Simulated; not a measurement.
# MnBr2, a composed functional: a self-consistent calculation at fixed positions

Program: an electronic-structure code (development build), plane waves with its own PAW datasets. The cell is strained, with displaced atoms. It was generated, and needn't be a real material.

## Input

Lengths are in Å, energies in eV and positions fractional. Keys for the starting density, mixing and convergence are left out.

```yaml
crystal:
  lattice:
    - [3.730419, 0.040682, 0.013053]
    - [-1.829978, 3.26157, 0.006279]
    - [0.021152, 0.023961, 6.068963]
  atoms:
    - { symbol: Mn, position: [0.961373, 0.002761, 0.995339], spin: 4.5 }
    - { symbol: Br, position: [0.33869, 0.678465, 0.228715] }
    - { symbol: Br, position: [0.610075, 0.352185, 0.745138] }
kpoints:
  mp_grid: { grid: [6, 6, 3], shift: [0, 0, 0] }
magnetization:
  spin_polarized: true
scf:
  occupations: { method: fermi_dirac }
hamiltonian:
  pseudopotentials: { kind: paw }
  xc:
    exchange: pbe
    correlation: pbe
    exx: [{ coeff: 0.151, omega: 1.081 }, { coeff: 0.132 }]
basis:
  ecutwfc: 420
```

## Result

- Free energy: -9469.8363 eV per cell, -3156.6121 eV per atom (its zero depends on the PAW datasets)
- Energy extrapolated to zero smearing: -9469.8363 eV per cell
- Valence electrons: 29
- k-points at the start of the run: 56
- Spin: collinear
- Total spin moment of the cell: about 5.0 μB

Electrons near each atom are the smooth valence density's integral over a sphere (radii in Å: Mn 1.40, Br 1.40). The spheres may overlap, only waves up to 11 Å⁻¹ are summed, and the values aren't ionic charges. The spin moments are the program's own, from other spheres that don't overlap.

| Atom | Electrons | Spin moment, μB |
|---|---|---|
| Mn 1 | 13.98 | 4.36 |
| Br 2 | 6.21 | 0.09 |
| Br 3 | 6.17 | 0.10 |

Long-wave Fourier components of the smooth valence density, as its integral over the cell times exp(-iG·r), in electrons:

| h k l | d, Å | Re | Im |
|---|---|---|---|
| 0 0 1 | 6.069 | 13.9 | 0.46 |
| 0 1 0 | 3.281 | 7.36 | 0.15 |
| 1 0 0 | 3.273 | 6.13 | 1.89 |
| 1 -1 0 | 3.213 | 8.45 | 2.26 |
| 0 0 2 | 3.034 | 4.66 | -0.34 |
| 0 1 1 | 2.896 | 14.5 | 0.06 |
| 1 0 1 | 2.893 | 5.59 | 1.70 |
| 0 1 -1 | 2.877 | 5.42 | 0.38 |
| 1 0 -1 | 2.869 | 13.5 | 2.42 |
| 1 -1 1 | 2.842 | 14.1 | 4.45 |
| 1 -1 -1 | 2.837 | 4.81 | 1.42 |
| 0 1 2 | 2.236 | 10.0 | 0.45 |
| 1 0 2 | 2.236 | 9.39 | 2.96 |
| 0 1 -2 | 2.219 | 9.29 | -0.88 |

This state isn't known to be the ground state.
